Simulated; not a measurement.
# Na2O8Pt6, PBE: a self-consistent calculation at fixed positions

Program: an electronic-structure code (development build), plane waves with its own PAW datasets. The cell is a slab in vacuum. It was generated, and needn't be a real material.

## Input

Lengths are in Å, energies in eV and positions fractional. Keys for the starting density, mixing and convergence are left out.

```yaml
crystal:
  lattice:
    - [5.827915, 0.0, 0.0]
    - [0.021148, 5.681851, 0.0]
    - [0.0, 0.0, 21.5103345]
  atoms:
    - { symbol: Na, position: [0.010485, 0.993011, 0.3951589] }
    - { symbol: Na, position: [0.513505, 0.480273, 0.53254134] }
    - { symbol: O, position: [0.262319, 0.231165, 0.47055737] }
    - { symbol: O, position: [0.751736, 0.735444, 0.46934477] }
    - { symbol: O, position: [0.762868, 0.236296, 0.60484111] }
    - { symbol: O, position: [0.267172, 0.752547, 0.5997936] }
    - { symbol: O, position: [0.786637, 0.736681, 0.59956376] }
    - { symbol: O, position: [0.268216, 0.240282, 0.59969818] }
    - { symbol: O, position: [0.246088, 0.766288, 0.46832441] }
    - { symbol: O, position: [0.772794, 0.266108, 0.46840241] }
    - { symbol: Pt, position: [0.011461, 0.491133, 0.46558857] }
    - { symbol: Pt, position: [0.765374, 0.008645, 0.53816972] }
    - { symbol: Pt, position: [0.031789, 0.496275, 0.60412998] }
    - { symbol: Pt, position: [0.24636, 0.968863, 0.53620351] }
    - { symbol: Pt, position: [0.496713, 0.734092, 0.39739325] }
    - { symbol: Pt, position: [0.487483, 0.225548, 0.4048771] }
kpoints:
  mp_grid: { grid: [3, 3, 1], shift: [0.0, 0.5, 0.0] }
magnetization:
  spin_polarized: false
scf:
  occupations: { method: fermi_dirac }
  lower_state_search: "off"
hamiltonian:
  pseudopotentials: { kind: paw }
  xc: pbe
efield:
  axis: 3
  dipole_correction: true
basis:
  ecutwfc: 420
```

## Result

- Free energy: -82633.6124 eV per cell, -5164.6008 eV per atom (its zero depends on the PAW datasets)
- Energy extrapolated to zero smearing: -82633.3878 eV per cell
- Valence electrons: 174
- k-points at the start of the run: 5
- Spin: not polarised

Electrons near each atom are the smooth valence density's integral over a sphere (radii in Å: Na 1.40, O 0.95, Pt 1.40). The spheres may overlap, only waves up to 11 Å⁻¹ are summed, and the values aren't ionic charges.

| Atom | Electrons |
|---|---|
| Na 1 | 8.25 |
| Na 2 | 8.42 |
| O 3 | 5.71 |
| O 4 | 5.59 |
| O 5 | 5.52 |
| O 6 | 5.65 |
| O 7 | 5.54 |
| O 8 | 5.53 |
| O 9 | 5.73 |
| O 10 | 5.69 |
| Pt 11 | 17.23 |
| Pt 12 | 17.09 |
| Pt 13 | 17.04 |
| Pt 14 | 17.55 |
| Pt 15 | 16.76 |
| Pt 16 | 16.93 |

Long-wave Fourier components of the smooth valence density, as its integral over the cell times exp(-iG·r), in electrons:

| h k l | d, Å | Re | Im |
|---|---|---|---|
| 0 0 1 | 21.510 | -153 | 0.55 |
| 0 0 2 | 10.755 | 101 | -0.97 |
| 0 0 3 | 7.170 | -37.2 | 1.05 |
| 1 0 0 | 5.828 | 2.14 | -5.71 |
| 0 1 0 | 5.682 | 1.11 | 0.43 |
| 1 0 1 | 5.625 | -2.91 | 22.6 |
| 1 0 -1 | 5.625 | -2.86 | -13.1 |
| 0 1 1 | 5.493 | -1.22 | -5.58 |
| 0 1 -1 | 5.493 | -2.91 | 5.42 |
| 0 0 4 | 5.378 | -13.2 | -0.71 |
| 1 0 2 | 5.124 | 4.82 | -28.6 |
| 1 0 -2 | 5.124 | 4.62 | 24.0 |
| 0 1 2 | 5.024 | 3.63 | 5.03 |
| 0 1 -2 | 5.024 | 4.84 | -6.46 |

This state isn't known to be the ground state.
